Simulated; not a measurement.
# HoFe5, PBE: a self-consistent calculation at fixed positions

Program: an electronic-structure code (development build), plane waves with its own PAW datasets. The cell matches entry 1524974 of the Crystallography Open Database, at 1.006 times its volume per atom.

## Input

Lengths are in Å, energies in eV and positions fractional. Keys for the starting density, mixing and convergence are left out.

```yaml
crystal:
  lattice:
    - [4.86945919, 0.0, 0.0]
    - [-2.4347296, 4.21707189, 0.0]
    - [0.0, 0.0, 4.10797998]
  atoms:
    - { symbol: Ho, position: [0.0, 0.0, 0.0], spin: 4.0 }
    - { symbol: Fe, position: [0.3333, 0.6667, 0.0], spin: -4.0 }
    - { symbol: Fe, position: [0.6666, 0.3333, 0.0], spin: 4.0 }
    - { symbol: Fe, position: [0.5, 0.0, 0.5], spin: -4.0 }
    - { symbol: Fe, position: [0.5, 0.5, 0.5], spin: 4.0 }
    - { symbol: Fe, position: [0.0, 0.5, 0.5], spin: -4.0 }
kpoints:
  mp_grid: { grid: [4, 4, 5], shift: [0.0, 0.0, 0.5] }
magnetization:
  spin_polarized: true
scf:
  occupations: { method: methfessel_paxton, width: 0.0142 }
hamiltonian:
  pseudopotentials: { kind: paw }
  xc: pbe
basis:
  ecutwfc: 420
```

## Result

- Free energy: -33721.6113 eV per cell, -5620.2685 eV per atom (its zero depends on the PAW datasets)
- Energy extrapolated to zero smearing: -33721.6112 eV per cell
- Valence electrons: 101
- k-points at the start of the run: 42 (the crystal's symmetry wasn't imposed)
- Spin: collinear
- Total spin moment of the cell: about -13.6 μB

Electrons near each atom are the smooth valence density's integral over a sphere (radii in Å: Ho 1.40, Fe 1.40). The spheres may overlap, only waves up to 11 Å⁻¹ are summed, and the values aren't ionic charges. The spin moments are the program's own, from other spheres that don't overlap.

| Atom | Electrons | Spin moment, μB |
|---|---|---|
| Ho 1 | 18.97 | -3.69 |
| Fe 2 | 15.94 | -2.10 |
| Fe 3 | 15.94 | -2.10 |
| Fe 4 | 16.01 | -2.03 |
| Fe 5 | 16.01 | -2.03 |
| Fe 6 | 16.01 | -2.03 |

Long-wave Fourier components of the smooth valence density, as its integral over the cell times exp(-iG·r), in electrons:

| h k l | d, Å | Re | Im |
|---|---|---|---|
| 1 -1 0 | 4.217 | -10.4 | 0.00 |
| 1 0 0 | 4.217 | -10.4 | 0.00 |
| 0 1 0 | 4.217 | -10.4 | 0.00 |
| 0 0 1 | 4.108 | 2.93 | 0.00 |
| 1 -1 1 | 2.943 | 13.3 | 0.00 |
| 1 -1 -1 | 2.943 | 13.3 | 0.00 |
| 1 0 1 | 2.943 | 13.3 | 0.00 |
| 1 0 -1 | 2.943 | 13.3 | 0.00 |
| 0 1 1 | 2.943 | 13.3 | 0.00 |
| 0 1 -1 | 2.943 | 13.3 | 0.00 |
| 2 -1 0 | 2.435 | 21.3 | 0.01 |
| 1 -2 0 | 2.435 | 21.3 | 0.01 |
| 1 1 0 | 2.435 | 21.3 | 0.01 |
| 2 -2 0 | 2.108 | 27.4 | -0.01 |

This state isn't known to be the ground state. An open f shell has many self-consistent states, and a run often ends in a higher one.
